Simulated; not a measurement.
# H16, PBE: a self-consistent calculation at fixed positions

Program: an electronic-structure code (development build), plane waves with its own PAW datasets. The cell is strained, with displaced atoms. It was generated, and needn't be a real material.

## Input

Lengths are in Å, energies in eV and positions fractional. Keys for the starting density, mixing and convergence are left out.

```yaml
crystal:
  lattice:
    - [2.038597, 0.026895, -3.134977]
    - [1.076071, 4.994597, -0.008157]
    - [3.010525, -1.628015, 3.119988]
  atoms:
    - { symbol: H, position: [0.790722, 0.237956, 0.048329] }
    - { symbol: H, position: [0.293003, 0.739635, 0.550503] }
    - { symbol: H, position: [0.047167, 0.975189, 0.291766] }
    - { symbol: H, position: [0.165444, 0.369648, 0.423888] }
    - { symbol: H, position: [0.566865, 0.467197, 0.802672] }
    - { symbol: H, position: [0.924429, 0.614684, 0.170642] }
    - { symbol: H, position: [0.683098, 0.873128, 0.927468] }
    - { symbol: H, position: [0.435254, 0.115856, 0.675204] }
    - { symbol: H, position: [0.5653, 0.890449, 0.321783] }
    - { symbol: H, position: [0.329905, 0.118542, 0.058077] }
    - { symbol: H, position: [0.056076, 0.376072, 0.823264] }
    - { symbol: H, position: [0.436441, 0.516411, 0.200113] }
    - { symbol: H, position: [0.820227, 0.634585, 0.563159] }
    - { symbol: H, position: [0.943321, 0.017632, 0.689529] }
    - { symbol: H, position: [0.697156, 0.254546, 0.452057] }
    - { symbol: H, position: [0.187978, 0.74807, 0.938612] }
kpoints:
  mp_grid: { grid: [5, 4, 4], shift: [0.5, 0.0, 0.0] }
magnetization:
  spin_polarized: false
scf:
  occupations: { method: fermi_dirac }
  lower_state_search: "off"
hamiltonian:
  pseudopotentials: { kind: paw }
  xc: pbe
basis:
  ecutwfc: 420
```

## Result

- Free energy: -230.3874 eV per cell, -14.3992 eV per atom (its zero depends on the PAW datasets)
- Energy extrapolated to zero smearing: -230.3466 eV per cell
- Valence electrons: 16
- k-points at the start of the run: 42
- Spin: not polarised

Electrons near each atom are the smooth valence density's integral over a sphere (radii in Å: H 0.66). The spheres may overlap, only waves up to 11 Å⁻¹ are summed, and the values aren't ionic charges.

| Atom | Electrons |
|---|---|
| H 1 | 0.44 |
| H 2 | 0.44 |
| H 3 | 0.44 |
| H 4 | 0.44 |
| H 5 | 0.44 |
| H 6 | 0.43 |
| H 7 | 0.44 |
| H 8 | 0.44 |
| H 9 | 0.43 |
| H 10 | 0.44 |
| H 11 | 0.44 |
| H 12 | 0.44 |
| H 13 | 0.43 |
| H 14 | 0.44 |
| H 15 | 0.44 |
| H 16 | 0.44 |

Long-wave Fourier components of the smooth valence density, as its integral over the cell times exp(-iG·r), in electrons:

| h k l | d, Å | Re | Im |
|---|---|---|---|
| 0 1 0 | 4.981 | 0.10 | -0.06 |
| 0 0 1 | 4.445 | 0.03 | 0.05 |
| 0 1 -1 | 3.676 | -0.25 | -0.07 |
| 1 0 0 | 3.641 | 0.09 | 0.19 |
| 1 0 -1 | 3.128 | 0.10 | 0.01 |
| 1 1 0 | 3.062 | 0.08 | 0.20 |
| 0 1 1 | 3.045 | 0.32 | -0.01 |
| 1 1 -1 | 2.930 | -0.07 | -0.03 |
| 1 -1 0 | 2.830 | -0.37 | -0.11 |
| 1 0 1 | 2.583 | -0.12 | 0.04 |
| 0 2 0 | 2.490 | 0.09 | 0.02 |
| 1 -1 -1 | 2.436 | -0.13 | -0.04 |
| 0 2 -1 | 2.370 | 0.08 | 0.17 |
| 1 -1 1 | 2.342 | 0.08 | -0.15 |

This state isn't known to be the ground state.
